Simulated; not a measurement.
# W2BiCuO8, r2SCAN: a self-consistent calculation at fixed positions

Program: an electronic-structure code (development build), plane waves with its own PAW datasets. The cell is strained, with displaced atoms. It was generated, and needn't be a real material.

## Input

Lengths are in Å, energies in eV and positions fractional. Keys for the starting density, mixing and convergence are left out.

```yaml
crystal:
  lattice:
    - [6.233457, -0.071866, -0.10315]
    - [-2.231282, 5.735022, -0.018813]
    - [-0.219059, -2.141139, 4.592451]
  atoms:
    - { symbol: W, position: [0.039803, 0.606505, 0.379655] }
    - { symbol: W, position: [0.38824, 0.576554, 0.899826] }
    - { symbol: Bi, position: [0.707112, 0.097306, 0.651286] }
    - { symbol: Cu, position: [0.217792, 0.096194, 0.123597] }
    - { symbol: O, position: [0.165046, 0.806942, 0.192554] }
    - { symbol: O, position: [0.961978, 0.857342, 0.6228] }
    - { symbol: O, position: [0.787975, 0.364467, 0.116308] }
    - { symbol: O, position: [0.214852, 0.388284, 0.10701] }
    - { symbol: O, position: [0.497852, 0.373, 0.654564] }
    - { symbol: O, position: [0.663089, 0.829696, 0.115395] }
    - { symbol: O, position: [0.063412, 0.416566, 0.630145] }
    - { symbol: O, position: [0.373569, 0.783982, 0.664851] }
kpoints:
  mp_grid: { grid: [3, 4, 4], shift: [0.5, 0.0, 0.5] }
magnetization:
  spin_polarized: false
scf:
  occupations: { method: fermi_dirac, width: 0.0709 }
  lower_state_search: "off"
hamiltonian:
  pseudopotentials: { kind: paw }
  xc: r2scan
basis:
  ecutwfc: 500
```

## Result

- Free energy: -44386.1911 eV per cell, -3698.8493 eV per atom (its zero depends on the PAW datasets)
- Energy extrapolated to zero smearing: -44386.1911 eV per cell
- Valence electrons: 110
- k-points at the start of the run: 24
- Spin: not polarised

Electrons near each atom are the smooth valence density's integral over a sphere (radii in Å: W 1.40, Bi 1.40, Cu 1.40, O 0.95). The spheres may overlap, only waves up to 11 Å⁻¹ are summed, and the values aren't ionic charges.

| Atom | Electrons |
|---|---|
| W 1 | 13.72 |
| W 2 | 13.53 |
| Bi 3 | 12.50 |
| Cu 4 | 18.82 |
| O 5 | 5.83 |
| O 6 | 5.72 |
| O 7 | 5.88 |
| O 8 | 5.82 |
| O 9 | 5.76 |
| O 10 | 5.79 |
| O 11 | 5.78 |
| O 12 | 5.77 |

Long-wave Fourier components of the smooth valence density, as the integral over the cell of the density times exp(-iG·r), in electrons:

| h k l | d, Å | Re | Im |
|---|---|---|---|
| 1 0 0 | 5.632 | 6.23 | -20.4 |
| 0 1 0 | 5.148 | -1.57 | 0.57 |
| 1 -1 0 | 5.009 | -4.68 | 3.68 |
| 0 0 1 | 4.567 | 7.21 | -2.69 |
| 0 1 -1 | 4.522 | 1.78 | -1.94 |
| 1 0 -1 | 4.024 | 4.41 | 1.24 |
| 1 -1 1 | 3.814 | 0.01 | -2.39 |
| 1 1 -1 | 3.295 | 14.6 | -37.2 |
| 1 0 1 | 3.208 | -20.5 | -28.8 |
| 1 1 0 | 3.184 | 1.62 | 4.34 |
| 2 -1 0 | 3.086 | -15.4 | -26.3 |
| 1 -1 -1 | 3.059 | 33.9 | 4.58 |
| 1 -2 1 | 2.939 | 17.7 | -28.1 |
| 0 1 1 | 2.858 | 2.33 | -10.1 |

This state isn't known to be the ground state.
